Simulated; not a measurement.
# Ir2PtCl6, PBE: a self-consistent calculation at fixed positions

Program: an electronic-structure code (development build), plane waves with its own PAW datasets. The cell is a known structure type with other elements put in, at an estimated volume. It was generated, and needn't be a real material.

## Input

Lengths are in Å, energies in eV and positions fractional. Keys for the starting density, mixing and convergence are left out.

```yaml
crystal:
  lattice:
    - [0.0, 4.528265, 4.528265]
    - [4.528265, 0.0, 4.528265]
    - [4.528265, 4.528265, 0.0]
  atoms:
    - { symbol: Ir, position: [0.25, 0.25, 0.25] }
    - { symbol: Ir, position: [0.75, 0.75, 0.75] }
    - { symbol: Pt, position: [0.0, 0.0, 0.0] }
    - { symbol: Cl, position: [0.76257, 0.23743, 0.23743] }
    - { symbol: Cl, position: [0.23743, 0.76257, 0.23743] }
    - { symbol: Cl, position: [0.23743, 0.76257, 0.76257] }
    - { symbol: Cl, position: [0.76257, 0.23743, 0.76257] }
    - { symbol: Cl, position: [0.23743, 0.23743, 0.76257] }
    - { symbol: Cl, position: [0.76257, 0.76257, 0.23743] }
kpoints:
  mp_grid: { grid: [4, 4, 4], shift: [0.0, 0.0, 0.0] }
magnetization:
  spin_polarized: false
scf:
  occupations: { method: fermi_dirac }
  lower_state_search: "off"
hamiltonian:
  pseudopotentials: { kind: paw }
  xc: pbe
basis:
  ecutwfc: 420
```

## Result

- Free energy: -42860.4267 eV per cell, -4762.2696 eV per atom (its zero depends on the PAW datasets)
- Energy extrapolated to zero smearing: -42860.1265 eV per cell
- Valence electrons: 94
- k-points at the start of the run: 8
- Spin: not polarised

Electrons near each atom are the smooth valence density's integral over a sphere (radii in Å: Ir 1.40, Pt 1.40, Cl 1.28). The spheres may overlap, only waves up to 11 Å⁻¹ are summed, and the values aren't ionic charges.

| Atom | Electrons |
|---|---|
| Ir 1 | 15.30 |
| Ir 2 | 15.30 |
| Pt 3 | 18.16 |
| Cl 4 | 6.35 |
| Cl 5 | 6.35 |
| Cl 6 | 6.35 |
| Cl 7 | 6.35 |
| Cl 8 | 6.35 |
| Cl 9 | 6.35 |

Long-wave Fourier components of the smooth valence density, as its integral over the cell times exp(-iG·r), in electrons:

| h k l | d, Å | Re | Im |
|---|---|---|---|
| 0 0 1 | 5.229 | 17.5 | 0.00 |
| 0 1 0 | 5.229 | 17.5 | 0.00 |
| 1 0 0 | 5.229 | 17.5 | 0.00 |
| 1 1 1 | 5.229 | 17.5 | 0.00 |
| 0 1 1 | 4.528 | -2.15 | 0.00 |
| 1 0 1 | 4.528 | -2.15 | 0.00 |
| 1 1 0 | 4.528 | -2.15 | 0.00 |
| 0 1 -1 | 3.202 | 24.9 | 0.00 |
| 1 0 -1 | 3.202 | 24.9 | 0.00 |
| 1 1 2 | 3.202 | 24.9 | 0.00 |
| 1 2 1 | 3.202 | 24.9 | 0.00 |
| 1 -1 0 | 3.202 | 24.9 | 0.00 |
| 2 1 1 | 3.202 | 24.9 | 0.00 |
| 0 1 2 | 2.731 | 9.34 | 0.00 |

This state isn't known to be the ground state.
